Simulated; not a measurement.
# NaKYb2S4, PBE: a self-consistent calculation at fixed positions

Program: an electronic-structure code (development build), plane waves with its own PAW datasets. The cell is a crystal's, with a point defect. It was generated, and needn't be a real material.

## Input

Lengths are in Å, energies in eV and positions fractional. Keys for the starting density, mixing and convergence are left out.

```yaml
crystal:
  lattice:
    - [5.751643, 3.280243, -0.014663]
    - [-1.939979, 3.319671, -0.00095]
    - [-0.001201, -2.215817, 6.90168]
  atoms:
    - { symbol: Na, position: [0.041382, 0.006374, 0.991226] }
    - { symbol: K, position: [0.506774, 0.47989, 0.978763] }
    - { symbol: Yb, position: [0.242061, 0.680047, 0.473628] }
    - { symbol: Yb, position: [0.762849, 0.315542, 0.510298] }
    - { symbol: S, position: [0.109308, 0.375916, 0.705807] }
    - { symbol: S, position: [0.624687, 0.76983, 0.705848] }
    - { symbol: S, position: [0.395831, 0.208303, 0.308878] }
    - { symbol: S, position: [0.887685, 0.635572, 0.265321] }
kpoints:
  mp_grid: { grid: [3, 5, 3], shift: [0.0, 0.5, 0.5] }
magnetization:
  spin_polarized: false
scf:
  occupations: { method: fermi_dirac }
  lower_state_search: "off"
hamiltonian:
  pseudopotentials: { kind: paw }
  xc: pbe
basis:
  ecutwfc: 420
```

## Result

- Free energy: -34232.6503 eV per cell, -4279.0813 eV per atom (its zero depends on the PAW datasets)
- Energy extrapolated to zero smearing: -34232.4456 eV per cell
- Valence electrons: 90
- k-points at the start of the run: 23
- Spin: not polarised

Electrons near each atom are the smooth valence density's integral over a sphere (radii in Å: Na 1.40, K 1.40, Yb 1.40, S 1.32). The spheres may overlap, only waves up to 11 Å⁻¹ are summed, and the values aren't ionic charges.

| Atom | Electrons |
|---|---|
| Na 1 | 8.24 |
| K 2 | 7.95 |
| Yb 3 | 22.33 |
| Yb 4 | 22.35 |
| S 5 | 5.47 |
| S 6 | 5.56 |
| S 7 | 5.59 |
| S 8 | 5.40 |

Long-wave Fourier components of the smooth valence density, as its integral over the cell times exp(-iG·r), in electrons:

| h k l | d, Å | Re | Im |
|---|---|---|---|
| 0 0 1 | 6.899 | -32.7 | -0.72 |
| 1 0 0 | 6.533 | 3.25 | -1.21 |
| 1 0 -1 | 5.182 | 3.37 | -0.85 |
| 1 0 1 | 4.401 | -5.35 | -1.58 |
| 0 1 -1 | 3.704 | 14.4 | 0.23 |
| 0 1 0 | 3.703 | -17.6 | -0.98 |
| 0 0 2 | 3.449 | 35.2 | 5.10 |
| 1 -1 0 | 3.298 | -17.3 | -1.92 |
| 1 0 -2 | 3.278 | -6.13 | 0.38 |
| 1 1 -1 | 3.269 | -21.7 | -1.14 |
| 2 0 0 | 3.267 | -20.7 | -2.93 |
| 1 -1 1 | 3.177 | 33.5 | -0.36 |
| 2 0 -1 | 3.157 | 32.9 | -6.69 |
| 1 1 0 | 3.150 | 31.1 | -1.46 |

This state isn't known to be the ground state.
